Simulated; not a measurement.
# F4Pd2I2, PBE: a self-consistent calculation at fixed positions

Program: an electronic-structure code (development build), plane waves with its own PAW datasets. The cell is a known structure type with other elements put in, then strained and with its atoms displaced. It was generated, and needn't be a real material.

## Input

Lengths are in Å, energies in eV and positions fractional. Keys for the starting density, mixing and convergence are left out.

```yaml
crystal:
  lattice:
    - [3.446994, 0.007436, 0.016001]
    - [0.023061, 10.663779, -0.011177]
    - [0.018703, -0.004213, 4.003516]
  atoms:
    - { symbol: F, position: [0.510654, 0.082679, 0.206111] }
    - { symbol: F, position: [0.504428, 0.421294, 0.176223] }
    - { symbol: F, position: [0.491125, 0.919301, 0.809985] }
    - { symbol: F, position: [0.511165, 0.587483, 0.793195] }
    - { symbol: Pd, position: [0.018657, 0.998216, 0.48616] }
    - { symbol: Pd, position: [0.979785, 0.490804, 0.487066] }
    - { symbol: I, position: [0.995454, 0.259532, 0.721976] }
    - { symbol: I, position: [0.965864, 0.751114, 0.261814] }
kpoints:
  mp_grid: { grid: [5, 2, 5], shift: [0.5, 0.5, 0.0] }
magnetization:
  spin_polarized: false
scf:
  occupations: { method: fermi_dirac }
  lower_state_search: "off"
hamiltonian:
  pseudopotentials: { kind: paw }
  xc: pbe
basis:
  ecutwfc: 420
```

## Result

- Free energy: -32198.5350 eV per cell, -4024.8169 eV per atom (its zero depends on the PAW datasets)
- Energy extrapolated to zero smearing: -32198.3815 eV per cell
- Valence electrons: 98
- k-points at the start of the run: 25
- Spin: not polarised

Electrons near each atom are the smooth valence density's integral over a sphere (radii in Å: F 0.96, Pd 1.40, I 1.40). The spheres may overlap, only waves up to 11 Å⁻¹ are summed, and the values aren't ionic charges.

| Atom | Electrons |
|---|---|
| F 1 | 6.59 |
| F 2 | 6.60 |
| F 3 | 6.58 |
| F 4 | 6.58 |
| Pd 5 | 16.85 |
| Pd 6 | 16.89 |
| I 7 | 14.92 |
| I 8 | 14.87 |

Long-wave Fourier components of the smooth valence density, as its integral over the cell times exp(-iG·r), in electrons:

| h k l | d, Å | Re | Im |
|---|---|---|---|
| 0 1 0 | 10.664 | -0.76 | -0.51 |
| 0 2 0 | 5.332 | 16.0 | 3.54 |
| 0 0 1 | 4.003 | -22.1 | -2.20 |
| 0 1 -1 | 3.751 | -12.3 | 2.86 |
| 0 1 1 | 3.745 | 11.8 | 0.43 |
| 0 3 0 | 3.555 | 2.30 | -1.95 |
| 1 0 0 | 3.447 | 24.1 | 3.45 |
| 1 1 0 | 3.284 | -2.25 | -4.43 |
| 1 -1 0 | 3.276 | 1.07 | -2.41 |
| 0 2 -1 | 3.205 | -16.4 | 1.38 |
| 0 2 1 | 3.198 | -18.4 | -2.81 |
| 1 2 0 | 2.900 | -7.29 | 1.26 |
| 1 -2 0 | 2.889 | -8.42 | -5.20 |
| 0 4 0 | 2.666 | 28.6 | 1.15 |

This state isn't known to be the ground state.
